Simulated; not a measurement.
# Y2Fe2As2O2, PBE: a self-consistent calculation at fixed positions

Program: an electronic-structure code (development build), plane waves with its own PAW datasets. The cell is a known structure type with other elements put in, then strained and with its atoms displaced. It was generated, and needn't be a real material.

## Input

Lengths are in Å, energies in eV and positions fractional. Keys for the starting density, mixing and convergence are left out.

```yaml
crystal:
  lattice:
    - [3.933069, 0.059573, -0.080088]
    - [0.059573, 3.836399, -0.073159]
    - [-0.173479, -0.158469, 8.70705]
  atoms:
    - { symbol: "Y", position: [0.271867, 0.289189, 0.163799] }
    - { symbol: "Y", position: [0.718922, 0.779097, 0.844071] }
    - { symbol: Fe, position: [0.788442, 0.242637, 0.511006], spin: 4, spin_axis: [1.0, 0.0, 0.0] }
    - { symbol: Fe, position: [0.250717, 0.747204, 0.475013], spin: 4, spin_axis: [-0.5, 0.86602, 0.0] }
    - { symbol: As, position: [0.272776, 0.259429, 0.666254] }
    - { symbol: As, position: [0.793417, 0.81038, 0.34287] }
    - { symbol: O, position: [0.700188, 0.289022, 0.000632] }
    - { symbol: O, position: [0.181766, 0.775543, 0.991582] }
kpoints:
  mp_grid: { grid: [5, 5, 2], shift: [0.5, 0.5, 0.0] }
magnetization:
  noncollinear: true
  spin_orbit: false
scf:
  occupations: { method: fermi_dirac }
hamiltonian:
  pseudopotentials: { kind: paw }
  xc: pbe
basis:
  ecutwfc: 420
```

## Result

- Free energy: -27512.6690 eV per cell, -3439.0836 eV per atom (its zero depends on the PAW datasets)
- Energy extrapolated to zero smearing: -27512.6024 eV per cell
- Valence electrons: 96
- k-points at the start of the run: 26
- Spin: spinor wavefunctions
- Total spin moment of the cell: about (-0.2, 0.1, 0.0) μB

Electrons near each atom are the smooth valence density's integral over a sphere (radii in Å: Y 1.40, Fe 1.40, As 1.40, O 0.95). The spheres may overlap, only waves up to 11 Å⁻¹ are summed, and the values aren't ionic charges. The spin moments are the program's own, under a smooth weight round each atom that overlaps its neighbours', so an atom can show some of a neighbour's spin and they needn't add up to the total.

| Atom | Electrons | Spin moment (x, y, z), μB |
|---|---|---|
| Y 1 | 8.80 | 0.00, 0.00, 0.00 |
| Y 2 | 8.89 | 0.00, 0.00, 0.00 |
| Fe 3 | 15.99 | 1.22, -0.78, 0.00 |
| Fe 4 | 15.97 | -1.41, 0.90, 0.00 |
| As 5 | 14.32 | 0.00, 0.00, 0.00 |
| As 6 | 14.66 | -0.02, 0.01, 0.00 |
| O 7 | 5.64 | -0.01, 0.01, 0.00 |
| O 8 | 5.63 | 0.01, -0.01, 0.00 |

Long-wave Fourier components of the smooth valence density, as its integral over the cell times exp(-iG·r), in electrons:

| h k l | d, Å | Re | Im |
|---|---|---|---|
| 0 0 1 | 8.697 | -23.0 | -0.87 |
| 0 0 2 | 4.349 | 20.0 | 3.80 |
| 1 0 0 | 3.929 | 2.86 | -0.53 |
| 0 1 0 | 3.833 | 3.15 | -0.61 |
| 1 0 -1 | 3.635 | -10.0 | 4.21 |
| 0 1 -1 | 3.556 | -13.4 | 2.02 |
| 1 0 1 | 3.529 | 1.23 | -3.55 |
| 0 1 1 | 3.462 | 7.66 | -1.26 |
| 1 0 -2 | 2.974 | 24.7 | -1.30 |
| 0 1 -2 | 2.929 | 30.7 | -4.48 |
| 0 0 3 | 2.899 | -2.40 | -3.09 |
| 1 0 2 | 2.860 | -16.9 | 5.06 |
| 0 1 2 | 2.825 | -31.6 | 6.87 |
| 1 1 0 | 2.785 | 3.91 | 9.01 |

This state isn't known to be the ground state.
